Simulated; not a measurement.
# OClK3, LC-ωPBE: a self-consistent calculation at fixed positions

Program: an electronic-structure code (development build), plane waves with its own PAW datasets. The cell is a known structure type with other elements put in, at an estimated volume. It was generated, and needn't be a real material.

## Input

Lengths are in Å, energies in eV and positions fractional. Keys for the starting density, mixing and convergence are left out.

```yaml
crystal:
  lattice:
    - [5.123779, 0.0, 0.0]
    - [0.0, 5.123779, 0.0]
    - [0.0, 0.0, 5.123779]
  atoms:
    - { symbol: O, position: [0.0, 0.0, 0.0] }
    - { symbol: Cl, position: [0.5, 0.5, 0.5] }
    - { symbol: K, position: [0.5, 0.0, 0.0] }
    - { symbol: K, position: [0.0, 0.5, 0.0] }
    - { symbol: K, position: [0.0, 0.0, 0.5] }
kpoints:
  mp_grid: { grid: [2, 2, 2], shift: [0, 0, 0] }
magnetization:
  spin_polarized: false
scf:
  occupations: { method: gaussian, width: 0.0402 }
hamiltonian:
  pseudopotentials: { kind: paw }
  xc: lc_wpbe
basis:
  ecutwfc: 420
```

## Result

The hybrid ran on the mesh above. Its free energy and density were then corrected to a 4×4×4 mesh, by adding the change that a PBE run showed between the two meshes.

- Free energy: -6273.3585 eV per cell, -1254.6717 eV per atom (its zero depends on the PAW datasets)
- Valence electrons: 40
- k-points at the start of the run: 4
- Spin: not polarised

Electrons near each atom are the smooth valence density's integral over a sphere (radii in Å: O 0.95, Cl 1.28, K 1.40). The spheres may overlap, only waves up to 11 Å⁻¹ are summed, and the values aren't ionic charges.

| Atom | Electrons |
|---|---|
| O 1 | 5.62 |
| Cl 2 | 6.22 |
| K 3 | 7.89 |
| K 4 | 7.89 |
| K 5 | 7.89 |

Long-wave Fourier components of the smooth valence density, as its integral over the cell times exp(-iG·r), in electrons:

| h k l | d, Å | Re | Im |
|---|---|---|---|
| 0 0 1 | 5.124 | 7.34 | 0.00 |
| 0 1 0 | 5.124 | 7.34 | 0.00 |
| 1 0 0 | 5.124 | 7.34 | 0.00 |
| 0 1 1 | 3.623 | 4.00 | 0.00 |
| 0 1 -1 | 3.623 | 4.00 | 0.00 |
| 1 0 1 | 3.623 | 4.00 | 0.00 |
| 1 0 -1 | 3.623 | 4.00 | 0.00 |
| 1 1 0 | 3.623 | 4.00 | 0.00 |
| 1 -1 0 | 3.623 | 4.00 | 0.00 |
| 1 1 1 | 2.958 | -13.9 | 0.00 |
| 1 1 -1 | 2.958 | -13.9 | 0.00 |
| 1 -1 1 | 2.958 | -13.9 | 0.00 |
| 1 -1 -1 | 2.958 | -13.9 | 0.00 |
| 0 0 2 | 2.562 | 19.6 | 0.00 |

This state isn't known to be the ground state.
